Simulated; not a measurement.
# Cl, a composed functional: a self-consistent calculation at fixed positions

Program: an electronic-structure code (development build), plane waves with its own PAW datasets. The system is an isolated atom, molecule or cluster in a periodic box.

## Input

Lengths are in Å, energies in eV and positions fractional. Keys for the starting density, mixing and convergence are left out.

```yaml
crystal:
  lattice:
    - [8.847877, 0.0, 0.0]
    - [0.0, 9.453074, 0.0]
    - [0.0, 0.0, 11.245501]
  atoms:
    - { symbol: Cl, position: [0.868972, 0.634944, 0.024025] }
kpoints:
  mp_grid: { grid: [1, 1, 1], shift: [0.0, 0.0, 0.0] }
magnetization:
  spin_polarized: false
scf:
  occupations: { method: fermi_dirac }
  lower_state_search: "off"
hamiltonian:
  pseudopotentials: { kind: paw }
  xc: { exchange: { rpw86: 0.24, slater: 0.76 }, correlation: lyp }
basis:
  ecutwfc: 420
```

## Result

- Free energy: -1041.7574 eV per cell, -1041.7574 eV per atom (its zero depends on the PAW datasets)
- Energy extrapolated to zero smearing: -1041.6222 eV per cell
- Valence electrons: 7
- k-points at the start of the run: 1
- Spin: not polarised

Electrons near each atom are the smooth valence density's integral over a sphere (radii in Å: Cl 1.28). The spheres may overlap, only waves up to 11 Å⁻¹ are summed, and the values aren't ionic charges.

| Atom | Electrons |
|---|---|
| Cl 1 | 5.78 |

Long-wave Fourier components of the smooth valence density, as its integral over the cell times exp(-iG·r), in electrons:

| h k l | d, Å | Re | Im |
|---|---|---|---|
| 0 0 1 | 11.245 | 6.55 | -1.00 |
| 0 1 0 | 9.453 | -4.29 | 4.86 |
| 1 0 0 | 8.848 | 4.36 | 4.70 |
| 0 1 1 | 7.236 | -3.32 | 5.16 |
| 0 1 -1 | 7.236 | -4.71 | 3.94 |
| 1 0 1 | 6.954 | 4.75 | 3.78 |
| 1 0 -1 | 6.954 | 3.41 | 5.02 |
| 1 1 0 | 6.460 | -5.94 | 0.15 |
| 1 -1 0 | 6.460 | 0.59 | -5.91 |
| 0 0 2 | 5.623 | 5.39 | -1.68 |
| 1 1 1 | 5.601 | -5.55 | 0.98 |
| 1 1 -1 | 5.601 | -5.59 | -0.71 |
| 1 -1 1 | 5.601 | -0.28 | -5.63 |
| 1 -1 -1 | 5.601 | 1.40 | -5.46 |

This state isn't known to be the ground state.
